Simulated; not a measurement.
# Na4H4, PBE0: a self-consistent calculation at fixed positions

Program: an electronic-structure code (development build), plane waves with its own PAW datasets. The cell is strained, with displaced atoms. It was generated, and needn't be a real material.

## Input

Lengths are in Å, energies in eV and positions fractional. Keys for the starting density, mixing and convergence are left out.

```yaml
crystal:
  lattice:
    - [-2.440915, 4.898841, 2.469646]
    - [2.406775, -2.473698, 4.953707]
    - [2.454337, 2.469157, -0.026052]
  atoms:
    - { symbol: Na, position: [0.994436, 0.991666, 0.008426] }
    - { symbol: Na, position: [0.003587, 0.494206, 0.522761] }
    - { symbol: Na, position: [0.501828, 0.744326, 0.75027] }
    - { symbol: Na, position: [0.498377, 0.229945, 0.244167] }
    - { symbol: H, position: [0.256645, 0.373195, 0.877308] }
    - { symbol: H, position: [0.251677, 0.881824, 0.387887] }
    - { symbol: H, position: [0.740071, 0.121847, 0.631881] }
    - { symbol: H, position: [0.758061, 0.620486, 0.104113] }
kpoints:
  mp_grid: { grid: [2, 2, 4], shift: [0, 0, 0] }
magnetization:
  spin_polarized: false
scf:
  occupations: { method: fermi_dirac }
hamiltonian:
  pseudopotentials: { kind: paw }
  xc: pbe0
basis:
  ecutwfc: 420
```

## Result

The hybrid ran on the mesh above. Its free energy and density were then corrected to a 3×3×5 mesh, by adding the change that a PBE run showed between the two meshes.

- Free energy: -6012.1646 eV per cell, -751.5206 eV per atom (its zero depends on the PAW datasets)
- Valence electrons: 40
- k-points at the start of the run: 12
- Spin: not polarised

Electrons near each atom are the smooth valence density's integral over a sphere (radii in Å: Na 1.40, H 0.66). The spheres may overlap, only waves up to 11 Å⁻¹ are summed, and the values aren't ionic charges.

| Atom | Electrons |
|---|---|
| Na 1 | 8.25 |
| Na 2 | 8.25 |
| Na 3 | 8.24 |
| Na 4 | 8.26 |
| H 5 | 0.62 |
| H 6 | 0.62 |
| H 7 | 0.62 |
| H 8 | 0.62 |

Long-wave Fourier components of the smooth valence density, as its integral over the cell times exp(-iG·r), in electrons:

| h k l | d, Å | Re | Im |
|---|---|---|---|
| 0 1 0 | 5.958 | 0.75 | 0.14 |
| 1 0 0 | 5.673 | -0.08 | 0.10 |
| 1 -1 0 | 4.486 | -0.53 | 0.20 |
| 1 1 0 | 3.813 | -0.94 | 0.53 |
| 0 0 1 | 3.331 | 0.39 | 0.79 |
| 1 0 1 | 3.325 | -0.34 | 1.07 |
| 1 -1 1 | 2.984 | 0.02 | -0.95 |
| 0 2 0 | 2.979 | 0.31 | -0.95 |
| 0 1 1 | 2.948 | -0.17 | -2.01 |
| 0 1 -1 | 2.869 | 22.8 | 2.67 |
| 2 0 0 | 2.837 | 22.9 | 0.21 |
| 1 -2 0 | 2.832 | 22.7 | -3.12 |
| 1 1 1 | 2.829 | 22.8 | 0.68 |
| 2 -1 0 | 2.738 | 0.38 | 0.43 |

This state isn't known to be the ground state.
